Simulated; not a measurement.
# Bi3Se3As, PBE with spin-orbit coupling: a self-consistent calculation at fixed positions

Program: an electronic-structure code (development build), plane waves with its own PAW datasets. The cell is a known structure type with other elements put in, then strained and with its atoms displaced. It was generated, and needn't be a real material.

## Input

Lengths are in Å, energies in eV and positions fractional. Keys for the starting density, mixing and convergence are left out.

```yaml
crystal:
  lattice:
    - [5.070783, 2.924892, 2.423398]
    - [-5.03386, 2.875222, 2.406188]
    - [-0.024554, -5.73522, 2.336589]
  atoms:
    - { symbol: Bi, position: [0.210372, 0.194205, 0.547623] }
    - { symbol: Bi, position: [0.613132, 0.210552, 0.210028] }
    - { symbol: Bi, position: [0.201271, 0.586814, 0.201664] }
    - { symbol: Se, position: [0.678973, 0.657963, 0.032337] }
    - { symbol: Se, position: [0.058483, 0.652746, 0.671125] }
    - { symbol: Se, position: [0.646187, 0.066779, 0.662885] }
    - { symbol: As, position: [0.719964, 0.72579, 0.714181] }
kpoints:
  mp_grid: { grid: [3, 3, 4], shift: [0.5, 0.0, 0.5] }
magnetization:
  noncollinear: true
  spin_orbit: true
scf:
  occupations: { method: fermi_dirac, width: 0.0113 }
hamiltonian:
  pseudopotentials: { kind: paw_fr }
  xc: pbe
basis:
  ecutwfc: 420
```

## Result

- Free energy: -58577.7655 eV per cell, -8368.2522 eV per atom (its zero depends on the PAW datasets)
- Energy extrapolated to zero smearing: -58577.7641 eV per cell
- Valence electrons: 108
- k-points at the start of the run: 18
- Spin: spinor wavefunctions, with every site's spin moment under 0.01 μB

Electrons near each atom are the smooth valence density's integral over a sphere (radii in Å: Bi 1.40, Se 1.40, As 1.40). The spheres may overlap, only waves up to 11 Å⁻¹ are summed, and the values aren't ionic charges.

| Atom | Electrons |
|---|---|
| Bi 1 | 12.71 |
| Bi 2 | 12.69 |
| Bi 3 | 12.68 |
| Se 4 | 15.06 |
| Se 5 | 14.92 |
| Se 6 | 14.94 |
| As 7 | 14.24 |

Long-wave Fourier components of the smooth valence density, as its integral over the cell times exp(-iG·r), in electrons:

| h k l | d, Å | Re | Im |
|---|---|---|---|
| 1 0 0 | 5.579 | -6.45 | 16.3 |
| 0 1 0 | 5.544 | -8.09 | 13.7 |
| 0 0 1 | 5.465 | -8.03 | 14.6 |
| 1 -1 0 | 5.052 | -3.84 | -2.64 |
| 1 0 -1 | 5.023 | 3.66 | 6.27 |
| 0 1 -1 | 4.980 | 1.20 | 4.13 |
| 1 1 -1 | 3.728 | 8.57 | 11.5 |
| 1 -1 -1 | 3.717 | 5.29 | -7.64 |
| 1 -1 1 | 3.703 | 7.84 | 7.58 |
| 1 1 0 | 3.330 | -22.7 | 20.3 |
| 1 0 1 | 3.305 | -20.9 | 19.0 |
| 0 1 1 | 3.302 | -26.6 | 20.8 |
| 2 0 -1 | 3.014 | -8.56 | 1.79 |
| 2 -1 0 | 3.014 | -2.46 | 5.50 |

This state isn't known to be the ground state.
